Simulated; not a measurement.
# Se4S, a composed functional: a self-consistent calculation at fixed positions

Program: an electronic-structure code (development build), plane waves with its own PAW datasets. The cell is a crystal's, with a point defect. It was generated, and needn't be a real material.

## Input

Lengths are in Å, energies in eV and positions fractional. Keys for the starting density, mixing and convergence are left out.

```yaml
crystal:
  lattice:
    - [-4.125487, -0.049957, 3.978015]
    - [4.182746, -0.102249, 4.035274]
    - [-0.026146, 3.905859, -0.076103]
  atoms:
    - { symbol: Se, position: [0.018998, 0.007685, 0.01271] }
    - { symbol: Se, position: [0.001638, 0.536055, 0.513797] }
    - { symbol: Se, position: [0.493134, 0.015682, 0.552378] }
    - { symbol: Se, position: [0.50363, 0.493782, 0.008619] }
    - { symbol: S, position: [0.14982, 0.929036, 0.540148] }
kpoints:
  mp_grid: { grid: [3, 3, 5], shift: [0.5, 0.5, 0.0] }
magnetization:
  spin_polarized: false
scf:
  occupations: { method: fermi_dirac }
  lower_state_search: "off"
hamiltonian:
  pseudopotentials: { kind: paw }
  xc: { exchange: r2scan, correlation: pbe }
basis:
  ecutwfc: 500
```

## Result

- Free energy: -22810.9964 eV per cell, -4562.1993 eV per atom (its zero depends on the PAW datasets)
- Energy extrapolated to zero smearing: -22810.9181 eV per cell
- Valence electrons: 70
- k-points at the start of the run: 23
- Spin: not polarised

Electrons near each atom are the smooth valence density's integral over a sphere (radii in Å: Se 1.40, S 1.32). The spheres may overlap, only waves up to 11 Å⁻¹ are summed, and the values aren't ionic charges.

| Atom | Electrons |
|---|---|
| Se 1 | 15.34 |
| Se 2 | 14.66 |
| Se 3 | 15.11 |
| Se 4 | 14.49 |
| S 5 | 6.00 |

Long-wave Fourier components of the smooth valence density, as its integral over the cell times exp(-iG·r), in electrons:

| h k l | d, Å | Re | Im |
|---|---|---|---|
| 0 1 0 | 5.805 | 4.40 | 2.57 |
| 1 0 0 | 5.726 | 2.56 | -5.87 |
| 1 -1 0 | 4.154 | 1.11 | -9.91 |
| 1 1 0 | 4.004 | 3.14 | 0.04 |
| 0 0 1 | 3.904 | -2.48 | 4.28 |
| 0 1 -1 | 3.296 | -1.78 | -6.79 |
| 1 0 -1 | 3.254 | -2.73 | 4.32 |
| 1 0 1 | 3.198 | -1.41 | -0.81 |
| 0 1 1 | 3.186 | -2.22 | -0.64 |
| 0 2 0 | 2.903 | 42.4 | -5.07 |
| 2 0 0 | 2.863 | 41.0 | -4.49 |
| 1 -1 1 | 2.862 | 41.5 | -1.02 |
| 1 1 -1 | 2.850 | 38.9 | 1.63 |
| 1 -1 -1 | 2.827 | 38.9 | 9.87 |

This state isn't known to be the ground state.
